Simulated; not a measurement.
# Pb6GdTb, PBE: a self-consistent calculation at fixed positions

Program: an electronic-structure code (development build), plane waves with its own PAW datasets. The cell is a crystal's, with a point defect. It was generated, and needn't be a real material.

## Input

Lengths are in Å, energies in eV and positions fractional. Keys for the starting density, mixing and convergence are left out.

```yaml
crystal:
  lattice:
    - [9.60644, -0.01015, -0.085959]
    - [-0.005075, 4.795287, -0.135709]
    - [-0.042979, -0.135709, 4.848094]
  atoms:
    - { symbol: Pb, position: [0.001174, 0.497624, 0.564331] }
    - { symbol: Pb, position: [0.470826, 0.469534, 0.457697] }
    - { symbol: Pb, position: [0.235707, 0.059913, 0.572418] }
    - { symbol: Pb, position: [0.754049, 0.040885, 0.432525] }
    - { symbol: Pb, position: [0.260368, 0.412736, 0.973743] }
    - { symbol: Pb, position: [0.739198, 0.547367, 0.931508] }
    - { symbol: Gd, position: [0.991131, 0.964637, 0.916129] }
    - { symbol: Tb, position: [0.492864, 0.017195, 0.037258] }
kpoints:
  mp_grid: { grid: [2, 4, 4], shift: [0.0, 0.0, 0.0] }
magnetization:
  spin_polarized: false
scf:
  occupations: { method: fermi_dirac }
  lower_state_search: "off"
hamiltonian:
  pseudopotentials: { kind: paw }
  xc: pbe
basis:
  ecutwfc: 420
```

## Result

- Free energy: -90701.7395 eV per cell, -11337.7174 eV per atom (its zero depends on the PAW datasets)
- Energy extrapolated to zero smearing: -90700.9142 eV per cell
- Valence electrons: 121
- k-points at the start of the run: 20
- Spin: not polarised

Electrons near each atom are the smooth valence density's integral over a sphere (radii in Å: Pb 1.40, Gd 1.40, Tb 1.40). The spheres may overlap, only waves up to 11 Å⁻¹ are summed, and the values aren't ionic charges.

| Atom | Electrons |
|---|---|
| Pb 1 | 12.18 |
| Pb 2 | 12.12 |
| Pb 3 | 12.29 |
| Pb 4 | 12.08 |
| Pb 5 | 12.30 |
| Pb 6 | 12.08 |
| Gd 7 | 16.00 |
| Tb 8 | 16.95 |

Long-wave Fourier components of the smooth valence density, as its integral over the cell times exp(-iG·r), in electrons:

| h k l | d, Å | Re | Im |
|---|---|---|---|
| 1 0 0 | 9.605 | -1.04 | -2.27 |
| 0 0 1 | 4.842 | 7.80 | 11.5 |
| 2 0 0 | 4.803 | 7.51 | 5.17 |
| 0 1 0 | 4.790 | 8.69 | -9.73 |
| 1 0 -1 | 4.355 | -9.59 | -15.8 |
| 1 0 1 | 4.293 | 0.46 | 17.5 |
| 1 -1 0 | 4.291 | 10.4 | -4.71 |
| 1 1 0 | 4.281 | -9.21 | 7.39 |
| 0 1 -1 | 3.505 | 10.8 | 8.15 |
| 2 0 -1 | 3.441 | 4.53 | 1.33 |
| 2 -1 0 | 3.396 | 5.98 | -7.89 |
| 2 1 0 | 3.386 | 7.73 | 5.33 |
| 2 0 1 | 3.380 | 7.65 | -0.42 |
| 0 1 1 | 3.313 | 6.77 | 2.28 |

This state isn't known to be the ground state.
